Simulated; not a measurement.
# N4La4, PBE: a self-consistent calculation at fixed positions

Program: an electronic-structure code (development build), plane waves with its own PAW datasets. The cell is a known structure type with other elements put in, at an estimated volume. It was generated, and needn't be a real material.

## Input

Lengths are in Å, energies in eV and positions fractional. Keys for the starting density, mixing and convergence are left out.

```yaml
crystal:
  lattice:
    - [0.0, 3.820748, 0.0]
    - [6.749694, -1.910374, 0.0]
    - [0.553996, 0.0, -6.719677]
  atoms:
    - { symbol: "N", position: [0.0221, 0.0442, 0.9167] }
    - { symbol: "N", position: [0.9779, 0.9558, 0.0833] }
    - { symbol: La, position: [0.3559, 0.7118, 0.908] }
    - { symbol: La, position: [0.6441, 0.2882, 0.092] }
    - { symbol: "N", position: [0.2441, 0.4882, 0.2514] }
    - { symbol: "N", position: [0.7559, 0.5118, 0.7486] }
    - { symbol: La, position: [0.154, 0.308, 0.6074] }
    - { symbol: La, position: [0.846, 0.692, 0.3926] }
kpoints:
  mp_grid: { grid: [5, 3, 3], shift: [0.0, 0.5, 0.0] }
magnetization:
  spin_polarized: false
scf:
  occupations: { method: cold, width: 0.0708 }
  lower_state_search: "off"
hamiltonian:
  pseudopotentials: { kind: paw }
  xc: pbe
basis:
  ecutwfc: 420
```

## Result

- Free energy: -26543.8693 eV per cell, -3317.9837 eV per atom (its zero depends on the PAW datasets)
- Energy extrapolated to zero smearing: -26543.8701 eV per cell
- Valence electrons: 64
- k-points at the start of the run: 23
- Spin: not polarised

Electrons near each atom are the smooth valence density's integral over a sphere (radii in Å: N 1.02, La 1.40). The spheres may overlap, only waves up to 11 Å⁻¹ are summed, and the values aren't ionic charges.

| Atom | Electrons |
|---|---|
| N 1 | 5.37 |
| N 2 | 5.37 |
| La 3 | 8.26 |
| La 4 | 8.26 |
| N 5 | 4.73 |
| N 6 | 4.73 |
| La 7 | 8.29 |
| La 8 | 8.29 |

Long-wave Fourier components of the smooth valence density, as its integral over the cell times exp(-iG·r), in electrons:

| h k l | d, Å | Re | Im |
|---|---|---|---|
| 0 1 0 | 6.727 | -11.0 | 0.00 |
| 0 0 1 | 6.720 | 8.91 | 0.00 |
| 0 1 1 | 4.962 | 9.78 | 0.00 |
| 0 1 -1 | 4.570 | 6.81 | 0.00 |
| 1 0 0 | 3.675 | 7.34 | 0.00 |
| 1 -1 0 | 3.675 | 7.34 | 0.00 |
| 0 2 0 | 3.363 | -1.96 | 0.00 |
| 0 0 2 | 3.360 | 1.67 | 0.00 |
| 1 0 1 | 3.256 | -0.96 | 0.00 |
| 1 -1 -1 | 3.256 | -0.96 | 0.00 |
| 1 0 -1 | 3.195 | -4.13 | 0.00 |
| 1 -1 1 | 3.195 | -4.12 | 0.00 |
| 0 2 1 | 3.112 | 5.00 | 0.00 |
| 0 1 2 | 3.110 | -4.82 | 0.00 |

This state isn't known to be the ground state.
